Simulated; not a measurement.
# Sb2PrNi2, a composed functional: a self-consistent calculation at fixed positions

Program: an electronic-structure code (development build), plane waves with its own PAW datasets. The cell is strained, with displaced atoms. It was generated, and needn't be a real material.

## Input

Lengths are in Å, energies in eV and positions fractional. Keys for the starting density, mixing and convergence are left out.

```yaml
crystal:
  lattice:
    - [0.110149, 4.494471, -0.098131]
    - [4.411048, 0.110149, 0.005126]
    - [2.254785, 2.413587, -5.233396]
  atoms:
    - { symbol: Sb, position: [0.35937, 0.383423, 0.290572] }
    - { symbol: Sb, position: [0.619289, 0.618741, 0.709771] }
    - { symbol: Pr, position: [0.977575, 0.065828, 0.961575] }
    - { symbol: Ni, position: [0.768204, 0.287414, 0.468732] }
    - { symbol: Ni, position: [0.271575, 0.723429, 0.485459] }
kpoints:
  mp_grid: { grid: [5, 5, 4], shift: [0.5, 0.5, 0.0] }
magnetization:
  spin_polarized: false
scf:
  occupations: { method: fermi_dirac }
  lower_state_search: standard
hamiltonian:
  pseudopotentials: { kind: paw }
  xc: { exchange: r2scan, correlation: pbesol }
basis:
  ecutwfc: 500
```

## Result

- Free energy: -31676.0603 eV per cell, -6335.2121 eV per atom (its zero depends on the PAW datasets)
- Energy extrapolated to zero smearing: -31675.8789 eV per cell
- Valence electrons: 79
- k-points at the start of the run: 51
- Spin: not polarised

Electrons near each atom are the smooth valence density's integral over a sphere (radii in Å: Sb 1.40, Pr 1.40, Ni 1.38). The spheres may overlap, only waves up to 11 Å⁻¹ are summed, and the values aren't ionic charges.

| Atom | Electrons |
|---|---|
| Sb 1 | 13.52 |
| Sb 2 | 13.37 |
| Pr 3 | 10.36 |
| Ni 4 | 17.94 |
| Ni 5 | 18.04 |

Long-wave Fourier components of the smooth valence density, as the integral over the cell of the density times exp(-iG·r), in electrons:

| h k l | d, Å | Re | Im |
|---|---|---|---|
| 0 0 1 | 5.183 | -29.2 | -2.40 |
| 1 0 1 | 4.185 | -2.43 | 2.30 |
| 0 1 0 | 4.061 | -15.2 | -2.89 |
| 1 0 0 | 4.054 | -7.54 | 0.16 |
| 0 1 1 | 4.050 | 2.04 | -0.80 |
| 1 1 1 | 3.225 | -3.83 | 1.31 |
| 1 -1 0 | 3.069 | -4.18 | 6.87 |
| 1 0 2 | 2.797 | 17.0 | 3.48 |
| 1 1 2 | 2.774 | 22.6 | 3.94 |
| 0 1 -1 | 2.724 | 23.9 | -4.17 |
| 0 1 2 | 2.714 | 18.2 | -0.46 |
| 1 1 0 | 2.704 | 29.9 | -5.30 |
| 1 0 -1 | 2.682 | 17.7 | 0.78 |
| 1 -1 1 | 2.679 | 25.3 | 4.40 |

This state isn't known to be the ground state. Spin polarisation was switched off, and a magnetic state may lie much lower.
